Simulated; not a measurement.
# Cu2F4, PBEsol +U: a self-consistent calculation at fixed positions

Program: an electronic-structure code (development build), plane waves with its own PAW datasets. The cell is a known structure type with other elements put in, at an estimated volume. It was generated, and needn't be a real material.

## Input

Lengths are in Å, energies in eV and positions fractional. Keys for the starting density, mixing and convergence are left out.

```yaml
crystal:
  lattice:
    - [4.81710508, 0.0, 0.0]
    - [0.0, 4.81710508, 0.0]
    - [0.0, 0.0, 3.1665321]
  atoms:
    - { symbol: Cu, position: [0.0, 0.0, 0.0], spin: 1.0 }
    - { symbol: Cu, position: [0.5, 0.5, 0.5], spin: 1.0 }
    - { symbol: F, position: [0.304, 0.304, 0.0] }
    - { symbol: F, position: [0.696, 0.696, 0.0] }
    - { symbol: F, position: [0.804, 0.196, 0.5] }
    - { symbol: F, position: [0.196, 0.804, 0.5] }
kpoints:
  mp_grid: { grid: [4, 4, 6], shift: [0.0, 0.0, 0.5] }
magnetization:
  spin_polarized: true
scf:
  occupations: { method: fermi_dirac, width: 0.0233 }
hamiltonian:
  pseudopotentials: { kind: paw }
  xc: pbesol
  hubbard:
    projectors: all-electron-ortho-atomic
    sites: [{ species: Cu, l: d, u_eff: 1.99 }]
basis:
  ecutwfc: 420
```

## Result

- Free energy: -16375.8088 eV per cell, -2729.3015 eV per atom (its zero depends on the PAW datasets)
- Energy extrapolated to zero smearing: -16375.8074 eV per cell
- Valence electrons: 66
- k-points at the start of the run: 18
- Spin: collinear
- Total spin moment of the cell: about 2.0 μB

Electrons near each atom are the smooth valence density's integral over a sphere (radii in Å: Cu 1.40, F 0.96). The spheres may overlap, only waves up to 11 Å⁻¹ are summed, and the values aren't ionic charges. The spin moments are the program's own, from other spheres that don't overlap.

| Atom | Electrons | Spin moment, μB |
|---|---|---|
| Cu 1 | 18.49 | 0.71 |
| Cu 2 | 18.49 | 0.71 |
| F 3 | 6.67 | 0.15 |
| F 4 | 6.67 | 0.15 |
| F 5 | 6.67 | 0.15 |
| F 6 | 6.67 | 0.15 |

Long-wave Fourier components of the smooth valence density, as its integral over the cell times exp(-iG·r), in electrons:

| h k l | d, Å | Re | Im |
|---|---|---|---|
| 1 1 0 | 3.406 | 32.7 | 0.00 |
| 1 -1 0 | 3.406 | 32.7 | 0.00 |
| 0 1 1 | 2.646 | 20.4 | 0.00 |
| 0 1 -1 | 2.646 | 20.4 | 0.00 |
| 1 0 1 | 2.646 | 20.4 | 0.00 |
| 1 0 -1 | 2.646 | 20.4 | 0.00 |
| 0 2 0 | 2.409 | 11.2 | 0.00 |
| 2 0 0 | 2.409 | 11.2 | 0.00 |
| 1 1 1 | 2.319 | -16.3 | 0.00 |
| 1 1 -1 | 2.319 | -16.3 | 0.00 |
| 1 -1 1 | 2.319 | 16.3 | 0.00 |
| 1 -1 -1 | 2.319 | 16.3 | 0.00 |
| 1 2 0 | 2.154 | 10.1 | 0.00 |
| 1 -2 0 | 2.154 | -10.1 | 0.00 |

This state isn't known to be the ground state.
